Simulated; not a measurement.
# Ga2Ge2Li2, a composed functional: a self-consistent calculation at fixed positions

Program: an electronic-structure code (development build), plane waves with its own PAW datasets. The cell matches entry 1534280 of the Crystallography Open Database, at 1.008 times its volume per atom.

## Input

Lengths are in Å, energies in eV and positions fractional. Keys for the starting density, mixing and convergence are left out.

```yaml
crystal:
  lattice:
    - [4.185423, 0.0, 0.0]
    - [-2.092711, 3.624686, 0.0]
    - [0.0, 0.0, 6.799934]
  atoms:
    - { symbol: Ga, position: [0.3333, 0.6667, 0.059] }
    - { symbol: Ga, position: [0.6666, 0.3333, 0.559] }
    - { symbol: Ge, position: [0.3333, 0.6667, 0.444] }
    - { symbol: Ge, position: [0.6666, 0.3333, 0.944] }
    - { symbol: Li, position: [0.0, 0.0, 0.247] }
    - { symbol: Li, position: [0.0, 0.0, 0.747] }
kpoints:
  mp_grid: { grid: [5, 5, 3], shift: [0.0, 0.0, 0.5] }
magnetization:
  spin_polarized: false
scf:
  occupations: { method: cold, width: 0.015 }
  lower_state_search: "off"
hamiltonian:
  pseudopotentials: { kind: paw }
  xc: { exchange: { slater: 0.49, b88: 0.51 }, correlation: pbe }
basis:
  ecutwfc: 420
```

## Result

- Free energy: -16361.2185 eV per cell, -2726.8697 eV per atom (its zero depends on the PAW datasets)
- Energy extrapolated to zero smearing: -16361.2184 eV per cell
- Valence electrons: 60
- k-points at the start of the run: 24
- Spin: not polarised

Electrons near each atom are the smooth valence density's integral over a sphere (radii in Å: Ga 1.40, Ge 1.40, Li 1.40). The spheres may overlap, only waves up to 11 Å⁻¹ are summed, and the values aren't ionic charges.

| Atom | Electrons |
|---|---|
| Ga 1 | 12.23 |
| Ga 2 | 12.23 |
| Ge 3 | 13.12 |
| Ge 4 | 13.12 |
| Li 5 | 2.67 |
| Li 6 | 2.67 |

Long-wave Fourier components of the smooth valence density, as its integral over the cell times exp(-iG·r), in electrons:

| h k l | d, Å | Re | Im |
|---|---|---|---|
| 0 1 0 | 3.625 | -16.7 | 0.00 |
| 1 0 0 | 3.625 | -16.7 | -0.01 |
| 1 -1 0 | 3.625 | -16.7 | -0.01 |
| 0 0 2 | 3.400 | 26.1 | 0.19 |
| 0 1 1 | 3.199 | 11.9 | -1.17 |
| 0 1 -1 | 3.199 | -11.9 | -1.17 |
| 1 0 1 | 3.199 | -11.9 | 1.16 |
| 1 0 -1 | 3.199 | 11.9 | 1.17 |
| 1 -1 1 | 3.199 | 11.9 | -1.16 |
| 1 -1 -1 | 3.199 | -11.9 | -1.17 |
| 0 1 2 | 2.480 | -15.7 | -0.20 |
| 0 1 -2 | 2.480 | -15.7 | 0.20 |
| 1 0 2 | 2.480 | -15.7 | -0.20 |
| 1 0 -2 | 2.480 | -15.7 | 0.20 |

This state isn't known to be the ground state.
